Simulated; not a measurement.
# Hg2Ag2V2O8, PBE: a self-consistent calculation at fixed positions

Program: an electronic-structure code (development build), plane waves with its own PAW datasets. The cell is disordered. It was generated, and needn't be a real material.

## Input

Lengths are in Å, energies in eV and positions fractional. Keys for the starting density, mixing and convergence are left out.

```yaml
crystal:
  lattice:
    - [6.223942, -0.459121, 0.077365]
    - [0.439787, 5.226425, -0.500918]
    - [0.061272, 1.709243, 6.187042]
  atoms:
    - { symbol: Hg, position: [0.40177, 0.995896, 0.469678] }
    - { symbol: Hg, position: [0.682997, 0.516137, 0.277707] }
    - { symbol: Ag, position: [0.041961, 0.724732, 0.905877] }
    - { symbol: Ag, position: [0.220125, 0.537769, 0.347826] }
    - { symbol: V, position: [0.57684, 0.870174, 0.881268] }
    - { symbol: V, position: [0.935717, 0.070531, 0.491057] }
    - { symbol: O, position: [0.766313, 0.260594, 0.958079] }
    - { symbol: O, position: [0.152269, 0.297446, 0.060673] }
    - { symbol: O, position: [0.391835, 0.097296, 0.116731] }
    - { symbol: O, position: [0.678941, 0.029185, 0.208971] }
    - { symbol: O, position: [0.025268, 0.286637, 0.795655] }
    - { symbol: O, position: [0.437628, 0.441425, 0.01771] }
    - { symbol: O, position: [0.730268, 0.660501, 0.598711] }
    - { symbol: O, position: [0.33588, 0.526394, 0.734599] }
kpoints:
  mp_grid: { grid: [3, 4, 3], shift: [0.0, 0.5, 0.0] }
magnetization:
  spin_polarized: false
scf:
  occupations: { method: fermi_dirac, width: 0.0231 }
  lower_state_search: "off"
hamiltonian:
  pseudopotentials: { kind: paw }
  xc: pbe
basis:
  ecutwfc: 420
```

## Result

- Free energy: -53140.4570 eV per cell, -3795.7469 eV per atom (its zero depends on the PAW datasets)
- Energy extrapolated to zero smearing: -53140.4409 eV per cell
- Valence electrons: 152
- k-points at the start of the run: 18
- Spin: not polarised

Electrons near each atom are the smooth valence density's integral over a sphere (radii in Å: Hg 1.40, Ag 1.40, V 1.40, O 0.95). The spheres may overlap, only waves up to 11 Å⁻¹ are summed, and the values aren't ionic charges.

| Atom | Electrons |
|---|---|
| Hg 1 | 18.58 |
| Hg 2 | 18.51 |
| Ag 3 | 17.82 |
| Ag 4 | 17.88 |
| V 5 | 11.50 |
| V 6 | 11.47 |
| O 7 | 5.25 |
| O 8 | 5.30 |
| O 9 | 5.38 |
| O 10 | 5.40 |
| O 11 | 5.26 |
| O 12 | 5.32 |
| O 13 | 5.36 |
| O 14 | 5.29 |

Long-wave Fourier components of the smooth valence density, as its integral over the cell times exp(-iG·r), in electrons:

| h k l | d, Å | Re | Im |
|---|---|---|---|
| 0 0 1 | 6.322 | -1.07 | -14.2 |
| 1 0 0 | 6.241 | -7.73 | -5.22 |
| 0 1 0 | 5.189 | -8.04 | 9.05 |
| 1 0 1 | 4.442 | 6.66 | 19.7 |
| 1 0 -1 | 4.441 | 5.12 | -9.06 |
| 0 1 1 | 4.402 | -21.1 | 13.7 |
| 1 1 0 | 4.008 | -9.49 | 4.15 |
| 1 -1 0 | 3.973 | -8.51 | 6.05 |
| 0 1 -1 | 3.708 | 1.64 | -11.2 |
| 1 1 1 | 3.611 | -4.62 | 13.0 |
| 1 -1 -1 | 3.584 | 5.51 | -4.14 |
| 1 1 -1 | 3.197 | 0.25 | 16.3 |
| 1 -1 1 | 3.179 | -8.29 | -4.67 |
| 0 0 2 | 3.161 | 10.7 | 31.7 |

This state isn't known to be the ground state.
